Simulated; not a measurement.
# BaMoP2O8, a composed functional: a self-consistent calculation at fixed positions

Program: an electronic-structure code (development build), plane waves with its own PAW datasets. The cell is strained, with displaced atoms. It was generated, and needn't be a real material.

## Input

Lengths are in Å, energies in eV and positions fractional. Keys for the starting density, mixing and convergence are left out.

```yaml
crystal:
  lattice:
    - [4.340997, 2.775373, -0.06105]
    - [4.130685, -2.448048, 0.00643]
    - [0.72352, 0.125578, -7.532531]
  atoms:
    - { symbol: Ba, position: [0.995723, 0.004938, 0.992634] }
    - { symbol: Mo, position: [0.017342, 0.010608, 0.501892] }
    - { symbol: P, position: [0.625724, 0.625193, 0.708321] }
    - { symbol: P, position: [0.358624, 0.38674, 0.285626] }
    - { symbol: O, position: [0.27006, 0.773741, 0.687225] }
    - { symbol: O, position: [0.245034, 0.713936, 0.321977] }
    - { symbol: O, position: [0.718406, 0.236473, 0.296784] }
    - { symbol: O, position: [0.775609, 0.281562, 0.701301] }
    - { symbol: O, position: [0.770004, 0.773216, 0.55313] }
    - { symbol: O, position: [0.223548, 0.21307, 0.437571] }
    - { symbol: O, position: [0.664293, 0.71617, 0.89152] }
    - { symbol: O, position: [0.326813, 0.302612, 0.110578] }
kpoints:
  mp_grid: { grid: [4, 4, 3], shift: [0.0, 0.0, 0.0] }
magnetization:
  spin_polarized: false
scf:
  occupations: { method: tetrahedron }
  lower_state_search: "off"
hamiltonian:
  pseudopotentials: { kind: paw }
  xc: { exchange: b88, correlation: none }
basis:
  ecutwfc: 420
```

## Result

- Free energy: -16780.8265 eV per cell, -1398.4022 eV per atom (its zero depends on the PAW datasets)
- Valence electrons: 82
- k-points at the start of the run: 26
- Spin: not polarised

Electrons near each atom are the smooth valence density's integral over a sphere (radii in Å: Ba 1.40, Mo 1.40, P 1.39, O 0.95). The spheres may overlap, only waves up to 11 Å⁻¹ are summed, and the values aren't ionic charges.

| Atom | Electrons |
|---|---|
| Ba 1 | 7.36 |
| Mo 2 | 13.63 |
| P 3 | 9.15 |
| P 4 | 9.61 |
| O 5 | 5.88 |
| O 6 | 6.10 |
| O 7 | 5.80 |
| O 8 | 6.05 |
| O 9 | 5.85 |
| O 10 | 5.97 |
| O 11 | 5.86 |
| O 12 | 5.95 |

Long-wave Fourier components of the smooth valence density, as its integral over the cell times exp(-iG·r), in electrons:

| h k l | d, Å | Re | Im |
|---|---|---|---|
| 0 0 1 | 7.526 | -16.2 | 0.22 |
| 1 0 0 | 4.588 | 7.90 | -1.22 |
| 0 1 0 | 4.286 | 9.77 | -0.46 |
| 1 1 0 | 4.205 | 17.8 | -2.62 |
| 1 0 1 | 4.059 | -21.5 | 3.09 |
| 1 1 1 | 3.838 | 5.63 | 2.81 |
| 1 0 -1 | 3.789 | 3.81 | 1.05 |
| 0 1 1 | 3.774 | -20.0 | 0.21 |
| 0 0 2 | 3.763 | 4.42 | 0.76 |
| 0 1 -1 | 3.677 | 5.84 | -1.78 |
| 1 1 -1 | 3.523 | -20.1 | 2.00 |
| 1 0 2 | 3.026 | 12.9 | -1.75 |
| 1 1 2 | 2.955 | -6.01 | -1.28 |
| 0 1 2 | 2.871 | 11.2 | 1.84 |

This state isn't known to be the ground state.
